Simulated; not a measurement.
# F6MgPd, PBE +U: a self-consistent calculation at fixed positions

Program: an electronic-structure code (development build), plane waves with its own PAW datasets. The cell matches entry 1537398 of the Crystallography Open Database, at 1.040 times its volume per atom.

## Input

Lengths are in Å, energies in eV and positions fractional. Keys for the starting density, mixing and convergence are left out.

```yaml
crystal:
  lattice:
    - [2.522627, 4.369311, 0.0]
    - [-2.522627, 4.369311, 0.0]
    - [0.0, -2.912874, 4.552206]
  atoms:
    - { symbol: F, position: [0.244, 0.624, 0.775] }
    - { symbol: F, position: [0.907, 0.244, 0.775] }
    - { symbol: F, position: [0.624, 0.907, 0.775] }
    - { symbol: F, position: [0.756, 0.376, 0.225] }
    - { symbol: F, position: [0.093, 0.756, 0.225] }
    - { symbol: F, position: [0.376, 0.093, 0.225] }
    - { symbol: Mg, position: [0.5, 0.5, 0.5] }
    - { symbol: Pd, position: [0.0, 0.0, 0.0] }
kpoints:
  mp_grid: { grid: [4, 4, 4], shift: [0.0, 0.0, 0.5] }
magnetization:
  spin_polarized: true
scf:
  occupations: { method: fermi_dirac }
hamiltonian:
  pseudopotentials: { kind: paw }
  xc: pbe
  hubbard:
    projectors: all-electron-ortho-atomic
    sites: [{ species: Pd, l: d, u_eff: 2.8 }]
    double_counting: amf
basis:
  ecutwfc: 420
```

## Result

- Free energy: -13747.6442 eV per cell, -1718.4555 eV per atom (its zero depends on the PAW datasets)
- Energy extrapolated to zero smearing: -13747.6442 eV per cell
- Valence electrons: 70
- k-points at the start of the run: 32 (the crystal's symmetry wasn't imposed)
- Spin: collinear, with every site's spin moment under 0.01 μB

Electrons near each atom are the smooth valence density's integral over a sphere (radii in Å: F 0.96, Mg 1.40, Pd 1.40). The spheres may overlap, only waves up to 11 Å⁻¹ are summed, and the values aren't ionic charges.

| Atom | Electrons |
|---|---|
| F 1 | 6.74 |
| F 2 | 6.74 |
| F 3 | 6.74 |
| F 4 | 6.74 |
| F 5 | 6.74 |
| F 6 | 6.74 |
| Mg 7 | 9.19 |
| Pd 8 | 18.50 |

Eigenvalues of the Hubbard occupation matrices (spin up; spin down):

- Pd 8 4d: 0.46 0.46 0.98 0.98 0.98; 0.46 0.46 0.98 0.98 0.98

Long-wave Fourier components of the smooth valence density, as its integral over the cell times exp(-iG·r), in electrons:

| h k l | d, Å | Re | Im |
|---|---|---|---|
| 0 0 1 | 4.552 | 12.1 | 0.00 |
| 0 1 0 | 4.162 | 7.77 | 0.00 |
| 1 0 0 | 4.162 | 7.77 | 0.00 |
| 1 1 -1 | 4.162 | 7.77 | 0.00 |
| 0 1 -1 | 3.680 | 23.6 | 0.00 |
| 1 0 -1 | 3.680 | 23.6 | 0.00 |
| 1 1 0 | 3.680 | 23.6 | 0.00 |
| 0 1 1 | 2.690 | 14.6 | 0.00 |
| 1 0 1 | 2.690 | 14.6 | 0.00 |
| 1 1 -2 | 2.690 | 14.6 | 0.00 |
| 1 -1 0 | 2.523 | 2.05 | 0.00 |
| 1 2 -1 | 2.523 | 2.05 | 0.00 |
| 2 1 -1 | 2.523 | 2.05 | 0.00 |
| 0 1 -2 | 2.316 | 1.89 | 0.00 |

This state isn't known to be the ground state.
